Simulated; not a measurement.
# S6Ga4, PBE: a self-consistent calculation at fixed positions

Program: an electronic-structure code (development build), plane waves with its own PAW datasets. The cell is a crystal's, with a point defect. It was generated, and needn't be a real material.

## Input

Lengths are in Å, energies in eV and positions fractional. Keys for the starting density, mixing and convergence are left out.

```yaml
crystal:
  lattice:
    - [0.037437, 6.550592, -0.026772]
    - [5.609817, -3.242785, 0.045083]
    - [3.648731, 0.046423, -6.096976]
  atoms:
    - { symbol: S, position: [0.44239, 0.073631, 0.885481] }
    - { symbol: Ga, position: [0.634074, 0.080489, 0.361353] }
    - { symbol: Ga, position: [0.150805, 0.448462, 0.878485] }
    - { symbol: Ga, position: [0.300608, 0.481276, 0.323247] }
    - { symbol: S, position: [0.103543, 0.999361, 0.016969] }
    - { symbol: S, position: [0.919234, 0.005155, 0.510846] }
    - { symbol: S, position: [0.251651, 0.671154, 0.503771] }
    - { symbol: S, position: [0.39523, 0.656433, 0.985669] }
    - { symbol: S, position: [0.772917, 0.366896, 0.989433] }
    - { symbol: Ga, position: [0.568256, 0.364541, 0.486355] }
kpoints:
  mp_grid: { grid: [4, 4, 3], shift: [0.0, 0.5, 0.5] }
magnetization:
  spin_polarized: false
scf:
  occupations: { method: fermi_dirac }
  lower_state_search: "off"
hamiltonian:
  pseudopotentials: { kind: paw }
  xc: pbe
basis:
  ecutwfc: 420
```

## Result

- Free energy: -20543.9113 eV per cell, -2054.3911 eV per atom (its zero depends on the PAW datasets)
- Energy extrapolated to zero smearing: -20543.8789 eV per cell
- Valence electrons: 88
- k-points at the start of the run: 24
- Spin: not polarised

Electrons near each atom are the smooth valence density's integral over a sphere (radii in Å: S 1.32, Ga 1.40). The spheres may overlap, only waves up to 11 Å⁻¹ are summed, and the values aren't ionic charges.

| Atom | Electrons |
|---|---|
| S 1 | 5.37 |
| Ga 2 | 12.26 |
| Ga 3 | 12.67 |
| Ga 4 | 12.48 |
| S 5 | 5.27 |
| S 6 | 5.21 |
| S 7 | 5.44 |
| S 8 | 5.85 |
| S 9 | 5.33 |
| Ga 10 | 11.94 |

Long-wave Fourier components of the smooth valence density, as its integral over the cell times exp(-iG·r), in electrons:

| h k l | d, Å | Re | Im |
|---|---|---|---|
| 0 0 1 | 6.117 | -7.47 | -8.41 |
| 1 0 0 | 5.441 | -14.2 | -11.7 |
| 1 -1 0 | 5.413 | -9.44 | 14.4 |
| 0 1 1 | 5.346 | -4.80 | 2.77 |
| 0 1 0 | 4.846 | -13.7 | -16.2 |
| 1 0 1 | 4.827 | 18.7 | -0.52 |
| 1 -1 -1 | 4.761 | -8.19 | 4.84 |
| 1 -1 1 | 3.590 | 1.31 | 3.76 |
| 1 0 -1 | 3.579 | 10.5 | -20.5 |
| 0 1 2 | 3.517 | 10.1 | -11.4 |
| 2 -1 0 | 3.275 | 25.6 | 1.64 |
| 1 1 1 | 3.272 | -2.62 | -25.4 |
| 1 -2 -1 | 3.239 | 4.79 | -30.1 |
| 0 1 -1 | 3.107 | 0.60 | 7.47 |

This state isn't known to be the ground state.
